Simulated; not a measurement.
# Rb2MoNaF6, r2SCAN with spin-orbit coupling: a self-consistent calculation at fixed positions

Program: an electronic-structure code (development build), plane waves with its own PAW datasets. The cell is strained, with displaced atoms. It was generated, and needn't be a real material.

## Input

Lengths are in Å, energies in eV and positions fractional. Keys for the starting density, mixing and convergence are left out.

```yaml
crystal:
  lattice:
    - [0.065691, 4.190109, 4.245176]
    - [4.21341, 0.0249, 4.285967]
    - [4.219202, 4.236692, 0.019108]
  atoms:
    - { symbol: Rb, position: [0.259367, 0.279386, 0.248043] }
    - { symbol: Rb, position: [0.743951, 0.758097, 0.755815] }
    - { symbol: Mo, position: [0.992327, 0.992302, 0.029581] }
    - { symbol: Na, position: [0.511238, 0.509388, 0.48034] }
    - { symbol: F, position: [0.761005, 0.222495, 0.221546] }
    - { symbol: F, position: [0.218554, 0.756439, 0.250745] }
    - { symbol: F, position: [0.223008, 0.778367, 0.778273] }
    - { symbol: F, position: [0.772566, 0.227342, 0.771692] }
    - { symbol: F, position: [0.239894, 0.227914, 0.770988] }
    - { symbol: F, position: [0.742806, 0.766718, 0.232598] }
kpoints:
  mp_grid: { grid: [4, 4, 4], shift: [0.0, 0.5, 0.5] }
magnetization:
  noncollinear: true
  spin_orbit: true
scf:
  occupations: { method: cold, width: 0.1038 }
hamiltonian:
  pseudopotentials: { kind: paw_fr }
  xc: r2scan
basis:
  ecutwfc: 500
```

## Result

- Free energy: -17865.1145 eV per cell, -1786.5115 eV per atom (its zero depends on the PAW datasets)
- Energy extrapolated to zero smearing: -17865.1115 eV per cell
- Valence electrons: 83
- k-points at the start of the run: 32
- Spin: spinor wavefunctions, with every site's spin moment under 0.01 μB

Electrons near each atom are the smooth valence density's integral over a sphere (radii in Å: Rb 1.40, Mo 1.40, Na 1.40, F 0.96). The spheres may overlap, only waves up to 11 Å⁻¹ are summed, and the values aren't ionic charges.

| Atom | Electrons |
|---|---|
| Rb 1 | 7.49 |
| Rb 2 | 7.48 |
| Mo 3 | 13.77 |
| Na 4 | 8.51 |
| F 5 | 6.88 |
| F 6 | 6.83 |
| F 7 | 6.79 |
| F 8 | 6.77 |
| F 9 | 6.76 |
| F 10 | 6.78 |

Long-wave Fourier components of the smooth valence density, as its integral over the cell times exp(-iG·r), in electrons:

| h k l | d, Å | Re | Im |
|---|---|---|---|
| 1 1 1 | 4.907 | 9.13 | -0.81 |
| 0 0 1 | 4.878 | 7.89 | -2.90 |
| 0 1 0 | 4.868 | 7.16 | 1.17 |
| 1 0 0 | 4.806 | 6.16 | 1.17 |
| 1 1 0 | 4.256 | 18.2 | 2.18 |
| 1 0 1 | 4.200 | 18.5 | 0.99 |
| 0 1 1 | 4.183 | 19.3 | 0.47 |
| 1 2 1 | 3.005 | 12.3 | -3.51 |
| 0 1 -1 | 2.998 | 11.7 | -1.98 |
| 1 1 2 | 2.990 | 12.4 | -1.87 |
| 2 1 1 | 2.982 | 11.8 | -2.63 |
| 1 0 -1 | 2.962 | 11.6 | 0.33 |
| 1 -1 0 | 2.939 | 12.2 | 0.88 |
| 2 2 1 | 2.570 | 2.59 | 1.55 |

A later search on this cell and these settings reached a state 188 meV per atom lower, so the state above isn't the ground state.
